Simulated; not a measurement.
# RbZn4Sb3, a composed functional: a self-consistent calculation at fixed positions

Program: an electronic-structure code (development build), plane waves with its own PAW datasets. The cell is disordered. It was generated, and needn't be a real material.

## Input

Lengths are in Å, energies in eV and positions fractional. Keys for the starting density, mixing and convergence are left out.

```yaml
crystal:
  lattice:
    - [6.589885, 0.486594, -0.105367]
    - [0.131677, 6.102947, -0.391217]
    - [1.185882, -0.892204, 5.669739]
  atoms:
    - { symbol: Rb, position: [0.251804, 0.75347, 0.859005] }
    - { symbol: Zn, position: [0.943525, 0.217629, 0.382044] }
    - { symbol: Zn, position: [0.196374, 0.518561, 0.307582] }
    - { symbol: Zn, position: [0.562391, 0.376141, 0.39766] }
    - { symbol: Zn, position: [0.752555, 0.966818, 0.665656] }
    - { symbol: Sb, position: [0.322735, 0.022069, 0.415841] }
    - { symbol: Sb, position: [0.878326, 0.366574, 0.96076] }
    - { symbol: Sb, position: [0.728942, 0.861737, 0.121823] }
kpoints:
  mp_grid: { grid: [3, 3, 3], shift: [0.5, 0.5, 0.5] }
magnetization:
  spin_polarized: false
scf:
  occupations: { method: cold, width: 0.2146 }
  lower_state_search: "off"
hamiltonian:
  pseudopotentials: { kind: paw }
  xc: { exchange: rpbe, correlation: lyp }
basis:
  ecutwfc: 420
```

## Result

- Free energy: -36039.3972 eV per cell, -4504.9247 eV per atom (its zero depends on the PAW datasets)
- Energy extrapolated to zero smearing: -36039.3955 eV per cell
- Valence electrons: 102
- k-points at the start of the run: 14
- Spin: not polarised

Electrons near each atom are the smooth valence density's integral over a sphere (radii in Å: Rb 1.40, Zn 1.40, Sb 1.40). The spheres may overlap, only waves up to 11 Å⁻¹ are summed, and the values aren't ionic charges.

| Atom | Electrons |
|---|---|
| Rb 1 | 7.51 |
| Zn 2 | 11.21 |
| Zn 3 | 11.04 |
| Zn 4 | 11.09 |
| Zn 5 | 11.00 |
| Sb 6 | 13.11 |
| Sb 7 | 13.02 |
| Sb 8 | 13.08 |

Long-wave Fourier components of the smooth valence density, as its integral over the cell times exp(-iG·r), in electrons:

| h k l | d, Å | Re | Im |
|---|---|---|---|
| 1 0 0 | 6.444 | 5.81 | 11.6 |
| 0 1 0 | 5.924 | 6.90 | -9.10 |
| 0 0 1 | 5.614 | -10.8 | -21.0 |
| 1 0 1 | 4.729 | 3.38 | 16.0 |
| 1 1 0 | 4.696 | 0.74 | -0.34 |
| 0 1 -1 | 4.646 | -0.32 | 6.83 |
| 1 -1 0 | 4.090 | -12.5 | 17.3 |
| 1 -1 1 | 3.877 | -5.89 | 1.90 |
| 1 0 -1 | 3.866 | 17.1 | 11.1 |
| 0 1 1 | 3.674 | -16.1 | 21.2 |
| 1 1 -1 | 3.669 | -6.17 | -8.30 |
| 1 1 1 | 3.538 | -7.00 | 1.09 |
| 2 0 0 | 3.222 | -21.8 | 8.92 |
| 2 0 1 | 3.074 | -12.1 | -0.29 |

This state isn't known to be the ground state.
